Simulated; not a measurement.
# SrAs4Rh6, a composed functional: a self-consistent calculation at fixed positions

Program: an electronic-structure code (development build), plane waves with its own PAW datasets. The cell is disordered. It was generated, and needn't be a real material.

## Input

Lengths are in Å, energies in eV and positions fractional. Keys for the starting density, mixing and convergence are left out.

```yaml
crystal:
  lattice:
    - [5.962656, 0.983952, 0.300438]
    - [-0.090391, 6.09856, -0.188841]
    - [-0.439982, -0.001527, 4.934727]
  atoms:
    - { symbol: Sr, position: [0.241103, 0.007827, 0.249905] }
    - { symbol: As, position: [0.922098, 0.725647, 0.178033] }
    - { symbol: As, position: [0.949745, 0.357837, 0.03549] }
    - { symbol: As, position: [0.273487, 0.562628, 0.04503] }
    - { symbol: Rh, position: [0.918488, 0.488141, 0.56807] }
    - { symbol: Rh, position: [0.492784, 0.482331, 0.467796] }
    - { symbol: Rh, position: [0.078315, 0.840492, 0.735813] }
    - { symbol: As, position: [0.327613, 0.243877, 0.772836] }
    - { symbol: Rh, position: [0.695822, 0.092281, 0.197914] }
    - { symbol: Rh, position: [0.538554, 0.782139, 0.841576] }
    - { symbol: Rh, position: [0.737743, 0.152077, 0.702665] }
kpoints:
  mp_grid: { grid: [3, 3, 4], shift: [0.0, 0.5, 0.5] }
magnetization:
  spin_polarized: false
scf:
  occupations: { method: fermi_dirac, width: 0.0471 }
  lower_state_search: "off"
hamiltonian:
  pseudopotentials: { kind: paw }
  xc: { exchange: { rpw86: 0.14, slater: 0.86 }, correlation: lda }
basis:
  ecutwfc: 420
```

## Result

- Free energy: -60501.0473 eV per cell, -5500.0952 eV per atom (its zero depends on the PAW datasets)
- Energy extrapolated to zero smearing: -60501.0046 eV per cell
- Valence electrons: 172
- k-points at the start of the run: 18
- Spin: not polarised

Electrons near each atom are the smooth valence density's integral over a sphere (radii in Å: Sr 1.40, As 1.40, Rh 1.40). The spheres may overlap, only waves up to 11 Å⁻¹ are summed, and the values aren't ionic charges.

| Atom | Electrons |
|---|---|
| Sr 1 | 8.39 |
| As 2 | 14.60 |
| As 3 | 14.58 |
| As 4 | 14.71 |
| Rh 5 | 16.41 |
| Rh 6 | 16.32 |
| Rh 7 | 16.38 |
| As 8 | 14.36 |
| Rh 9 | 16.41 |
| Rh 10 | 16.21 |
| Rh 11 | 16.54 |

Long-wave Fourier components of the smooth valence density, as its integral over the cell times exp(-iG·r), in electrons:

| h k l | d, Å | Re | Im |
|---|---|---|---|
| 0 1 0 | 6.035 | -11.8 | -1.68 |
| 1 0 0 | 5.982 | 7.21 | 9.82 |
| 0 0 1 | 4.949 | 11.9 | 16.8 |
| 1 1 0 | 4.596 | 5.70 | 18.4 |
| 1 -1 0 | 3.970 | -16.7 | 2.82 |
| 1 0 -1 | 3.879 | -0.24 | -3.62 |
| 0 1 -1 | 3.874 | 5.22 | 3.98 |
| 0 1 1 | 3.782 | 10.8 | 11.3 |
| 1 0 1 | 3.751 | 12.7 | -14.9 |
| 1 1 -1 | 3.446 | -18.7 | 1.69 |
| 1 1 1 | 3.295 | -2.22 | 3.71 |
| 1 -1 -1 | 3.107 | -9.73 | 20.5 |
| 1 -1 1 | 3.087 | -9.47 | 24.2 |
| 0 2 0 | 3.017 | -2.69 | -3.52 |

This state isn't known to be the ground state.
